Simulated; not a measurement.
# Nb4Hf6Ga6, a composed functional: a self-consistent calculation at fixed positions

Program: an electronic-structure code (development build), plane waves with its own PAW datasets. The cell is strained, with displaced atoms. It was generated, and needn't be a real material.

## Input

Lengths are in Å, energies in eV and positions fractional. Keys for the starting density, mixing and convergence are left out.

```yaml
crystal:
  lattice:
    - [3.860681, 6.782675, -0.084672]
    - [-4.077386, 6.90779, -0.145166]
    - [0.041821, -0.091738, 5.593651]
  atoms:
    - { symbol: Nb, position: [0.329027, 0.312415, 0.010426] }
    - { symbol: Nb, position: [0.691009, 0.657937, 0.510521] }
    - { symbol: Nb, position: [0.671939, 0.666575, 0.991743] }
    - { symbol: Nb, position: [0.311722, 0.350207, 0.503816] }
    - { symbol: Hf, position: [0.239053, 0.766183, 0.27609] }
    - { symbol: Hf, position: [0.255026, 0.962313, 0.765765] }
    - { symbol: Hf, position: [0.980731, 0.26426, 0.227989] }
    - { symbol: Hf, position: [0.783888, 0.225688, 0.747124] }
    - { symbol: Hf, position: [0.750877, 0.995368, 0.245523] }
    - { symbol: Hf, position: [0.989069, 0.756403, 0.767275] }
    - { symbol: Ga, position: [0.627734, 0.398102, 0.249521] }
    - { symbol: Ga, position: [0.617196, 0.004948, 0.759637] }
    - { symbol: Ga, position: [0.006429, 0.621287, 0.252252] }
    - { symbol: Ga, position: [0.386068, 0.633982, 0.736072] }
    - { symbol: Ga, position: [0.401751, 0.982151, 0.256001] }
    - { symbol: Ga, position: [0.017586, 0.384879, 0.741157] }
kpoints:
  mp_grid: { grid: [3, 3, 3], shift: [0.5, 0.0, 0.5] }
magnetization:
  spin_polarized: false
scf:
  occupations: { method: gaussian, width: 0.0566 }
  lower_state_search: "off"
hamiltonian:
  pseudopotentials: { kind: paw }
  xc: { exchange: { rpbe: 0.69, slater: 0.31 }, correlation: pbesol }
basis:
  ecutwfc: 420
```

## Result

- Free energy: -134474.3388 eV per cell, -8404.6462 eV per atom (its zero depends on the PAW datasets)
- Energy extrapolated to zero smearing: -134474.3321 eV per cell
- Valence electrons: 286
- k-points at the start of the run: 14
- Spin: not polarised

Electrons near each atom are the smooth valence density's integral over a sphere (radii in Å: Nb 1.40, Hf 1.40, Ga 1.40). The spheres may overlap, only waves up to 11 Å⁻¹ are summed, and the values aren't ionic charges.

| Atom | Electrons |
|---|---|
| Nb 1 | 11.30 |
| Nb 2 | 11.36 |
| Nb 3 | 11.34 |
| Nb 4 | 11.30 |
| Hf 5 | 23.96 |
| Hf 6 | 24.05 |
| Hf 7 | 23.97 |
| Hf 8 | 23.88 |
| Hf 9 | 23.89 |
| Hf 10 | 23.97 |
| Ga 11 | 12.41 |
| Ga 12 | 12.42 |
| Ga 13 | 12.51 |
| Ga 14 | 12.55 |
| Ga 15 | 12.37 |
| Ga 16 | 12.50 |

Long-wave Fourier components of the smooth valence density, as its integral over the cell times exp(-iG·r), in electrons:

| h k l | d, Å | Re | Im |
|---|---|---|---|
| 0 1 0 | 6.958 | 17.5 | 9.31 |
| 1 1 0 | 6.840 | 14.1 | -3.52 |
| 1 0 0 | 6.772 | 22.0 | 4.20 |
| 0 0 1 | 5.591 | 2.85 | 1.03 |
| 0 1 -1 | 4.422 | 10.1 | -8.47 |
| 1 1 -1 | 4.400 | -4.81 | -4.36 |
| 1 0 -1 | 4.320 | 0.11 | 1.17 |
| 1 0 1 | 4.303 | 5.18 | 5.75 |
| 0 1 1 | 4.297 | 1.56 | -0.48 |
| 1 1 1 | 4.261 | -3.83 | 0.48 |
| 1 2 0 | 4.008 | -20.4 | 7.71 |
| 1 -1 0 | 3.967 | -41.4 | 5.89 |
| 2 1 0 | 3.901 | -26.0 | 1.15 |
| 0 2 0 | 3.479 | -30.9 | 13.1 |

This state isn't known to be the ground state.
